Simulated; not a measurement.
# C2HgS4, LDA: a self-consistent calculation at fixed positions

Program: an electronic-structure code (development build), plane waves with its own PAW datasets. The cell is a crystal's, with a point defect. It was generated, and needn't be a real material.

## Input

Lengths are in Å, energies in eV and positions fractional. Keys for the starting density, mixing and convergence are left out.

```yaml
crystal:
  lattice:
    - [-0.028918, 5.237523, -0.006148]
    - [5.274262, -0.028918, -0.015591]
    - [2.63734, 2.610087, -4.9672]
  atoms:
    - { symbol: C, position: [0.737448, 0.280716, 0.501382] }
    - { symbol: Hg, position: [0.998592, 0.030685, 0.019227] }
    - { symbol: S, position: [0.408478, 0.380884, 0.706588] }
    - { symbol: C, position: [0.613549, 0.125939, 0.251088] }
    - { symbol: S, position: [0.849446, 0.832745, 0.758615] }
    - { symbol: S, position: [0.155111, 0.607876, 0.212473] }
    - { symbol: S, position: [0.522283, 0.448626, 0.011656] }
kpoints:
  mp_grid: { grid: [4, 4, 4], shift: [0.0, 0.0, 0.0] }
magnetization:
  spin_polarized: false
scf:
  occupations: { method: tetrahedron }
  lower_state_search: "off"
hamiltonian:
  pseudopotentials: { kind: paw }
  xc: lda
basis:
  ecutwfc: 420
```

## Result

- Free energy: -17475.7348 eV per cell, -2496.5335 eV per atom (its zero depends on the PAW datasets)
- Valence electrons: 52
- k-points at the start of the run: 36
- Spin: not polarised

Electrons near each atom are the smooth valence density's integral over a sphere (radii in Å: C 1.06, Hg 1.40, S 1.32). The spheres may overlap, only waves up to 11 Å⁻¹ are summed, and the values aren't ionic charges.

| Atom | Electrons |
|---|---|
| C 1 | 3.27 |
| Hg 2 | 18.90 |
| S 3 | 5.47 |
| C 4 | 3.34 |
| S 5 | 5.22 |
| S 6 | 5.28 |
| S 7 | 5.52 |

Long-wave Fourier components of the smooth valence density, as its integral over the cell times exp(-iG·r), in electrons:

| h k l | d, Å | Re | Im |
|---|---|---|---|
| 0 0 1 | 4.956 | 17.4 | -1.24 |
| 0 1 1 | 4.668 | 11.5 | -1.32 |
| 0 1 0 | 4.644 | 9.38 | -6.11 |
| 1 0 1 | 4.635 | 11.4 | -4.78 |
| 1 0 0 | 4.626 | 10.7 | 3.45 |
| 1 -1 0 | 3.737 | 15.2 | 0.57 |
| 1 1 1 | 3.696 | 13.8 | -4.33 |
| 1 -1 -1 | 2.987 | 13.8 | -5.67 |
| 1 -1 1 | 2.980 | 16.7 | 9.97 |
| 1 1 2 | 2.971 | 18.3 | -14.4 |
| 1 1 0 | 2.955 | 16.1 | 7.29 |
| 0 1 2 | 2.808 | 8.23 | -5.83 |
| 1 0 2 | 2.797 | 8.35 | -0.11 |
| 0 1 -1 | 2.793 | 10.7 | 1.31 |

This state isn't known to be the ground state.
